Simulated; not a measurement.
# Ge2Ca6H4, r2SCAN: a self-consistent calculation at fixed positions

Program: an electronic-structure code (development build), plane waves with its own PAW datasets. The cell is a known structure type with other elements put in, then strained and with its atoms displaced. It was generated, and needn't be a real material.

## Input

Lengths are in Å, energies in eV and positions fractional. Keys for the starting density, mixing and convergence are left out.

```yaml
crystal:
  lattice:
    - [4.178467, 5.404588, -0.025959]
    - [4.199771, -5.421199, 0.02825]
    - [-0.001349, 0.024885, -4.99461]
  atoms:
    - { symbol: Ge, position: [0.69862, 0.305593, 0.744649] }
    - { symbol: Ge, position: [0.302146, 0.683524, 0.236848] }
    - { symbol: Ca, position: [0.109182, 0.891819, 0.758311] }
    - { symbol: Ca, position: [0.888159, 0.108796, 0.24938] }
    - { symbol: Ca, position: [0.594218, 0.811765, 0.75721] }
    - { symbol: Ca, position: [0.401804, 0.188426, 0.25882] }
    - { symbol: Ca, position: [0.80795, 0.596896, 0.249959] }
    - { symbol: Ca, position: [0.187331, 0.414613, 0.750527] }
    - { symbol: H, position: [0.147219, 0.145699, 0.991927] }
    - { symbol: H, position: [0.852965, 0.860524, 0.510482] }
    - { symbol: H, position: [0.849191, 0.854502, 0.99442] }
    - { symbol: H, position: [0.151952, 0.149211, 0.501495] }
kpoints:
  mp_grid: { grid: [3, 3, 4], shift: [0.0, 0.0, 0.0] }
magnetization:
  spin_polarized: false
scf:
  occupations: { method: fermi_dirac }
  lower_state_search: "off"
hamiltonian:
  pseudopotentials: { kind: paw }
  xc: r2scan
basis:
  ecutwfc: 500
```

## Result

- Free energy: -19607.2685 eV per cell, -1633.9390 eV per atom (its zero depends on the PAW datasets)
- Energy extrapolated to zero smearing: -19607.2642 eV per cell
- Valence electrons: 92
- k-points at the start of the run: 19
- Spin: not polarised

Electrons near each atom are the smooth valence density's integral over a sphere (radii in Å: Ge 1.40, Ca 1.40, H 0.66). The spheres may overlap, only waves up to 11 Å⁻¹ are summed, and the values aren't ionic charges.

| Atom | Electrons |
|---|---|
| Ge 1 | 12.87 |
| Ge 2 | 12.88 |
| Ca 3 | 8.59 |
| Ca 4 | 8.56 |
| Ca 5 | 8.51 |
| Ca 6 | 8.49 |
| Ca 7 | 8.48 |
| Ca 8 | 8.50 |
| H 9 | 0.74 |
| H 10 | 0.74 |
| H 11 | 0.75 |
| H 12 | 0.74 |

Long-wave Fourier components of the smooth valence density, as its integral over the cell times exp(-iG·r), in electrons:

| h k l | d, Å | Re | Im |
|---|---|---|---|
| 0 1 0 | 6.638 | -1.92 | 0.11 |
| 1 0 0 | 6.613 | -0.57 | 0.04 |
| 1 -1 0 | 5.413 | -5.46 | 0.98 |
| 0 0 1 | 4.994 | 0.98 | 0.20 |
| 1 1 0 | 4.189 | 12.9 | 0.94 |
| 0 1 -1 | 4.004 | -7.06 | 1.55 |
| 1 0 1 | 3.997 | -7.57 | -0.77 |
| 0 1 1 | 3.978 | 7.03 | 2.63 |
| 1 0 -1 | 3.975 | 7.91 | -1.34 |
| 1 -1 1 | 3.689 | 1.13 | 0.11 |
| 1 -1 -1 | 3.652 | -1.78 | 2.25 |
| 0 2 0 | 3.319 | -16.9 | -1.35 |
| 1 -2 0 | 3.319 | 18.4 | -1.86 |
| 2 -1 0 | 3.309 | 16.9 | -0.22 |

This state isn't known to be the ground state.
